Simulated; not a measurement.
# TeLa, PBE: a self-consistent calculation at fixed positions

Program: an electronic-structure code (development build), plane waves with its own PAW datasets. The cell is strained, with displaced atoms. It was generated, and needn't be a real material.

## Input

Lengths are in Å, energies in eV and positions fractional. Keys for the starting density, mixing and convergence are left out.

```yaml
crystal:
  lattice:
    - [0.015392, 3.30988, 3.265483]
    - [3.28785, 0.009271, 3.271604]
    - [3.265818, 3.29397, 0.031303]
  atoms:
    - { symbol: Te, position: [0.503309, 0.481649, 0.444455] }
    - { symbol: La, position: [0.06103, 0.048051, 0.980961] }
kpoints:
  mp_grid: { grid: [5, 5, 5], shift: [0.5, 0.0, 0.5] }
magnetization:
  spin_polarized: false
scf:
  occupations: { method: cold, width: 0.1942 }
  lower_state_search: "off"
hamiltonian:
  pseudopotentials: { kind: paw }
  xc: pbe
basis:
  ecutwfc: 420
```

## Result

- Free energy: -13232.3501 eV per cell, -6616.1751 eV per atom (its zero depends on the PAW datasets)
- Energy extrapolated to zero smearing: -13232.3480 eV per cell
- Valence electrons: 27
- k-points at the start of the run: 63
- Spin: not polarised

Electrons near each atom are the smooth valence density's integral over a sphere (radii in Å: Te 1.40, La 1.40). The spheres may overlap, only waves up to 11 Å⁻¹ are summed, and the values aren't ionic charges.

| Atom | Electrons |
|---|---|
| Te 1 | 14.31 |
| La 2 | 8.28 |

Long-wave Fourier components of the smooth valence density, as its integral over the cell times exp(-iG·r), in electrons:

| h k l | d, Å | Re | Im |
|---|---|---|---|
| 1 1 1 | 3.801 | -5.45 | -7.90 |
| 0 1 0 | 3.787 | -5.88 | -2.98 |
| 1 0 0 | 3.777 | -6.10 | -1.87 |
| 0 0 1 | 3.752 | -5.06 | -3.19 |
| 1 0 1 | 3.297 | 14.1 | 2.06 |
| 0 1 1 | 3.269 | 13.5 | 3.69 |
| 1 1 0 | 3.253 | 13.5 | -1.92 |
| 2 1 1 | 2.325 | 7.96 | 1.08 |
| 1 -1 0 | 2.324 | 9.46 | -1.17 |
| 1 2 1 | 2.319 | 7.60 | 2.06 |
| 1 1 2 | 2.319 | 7.17 | 4.14 |
| 0 1 -1 | 2.307 | 9.01 | -2.57 |
| 1 0 -1 | 2.293 | 8.54 | -3.62 |
| 2 1 2 | 1.989 | -3.24 | -5.22 |

This state isn't known to be the ground state.
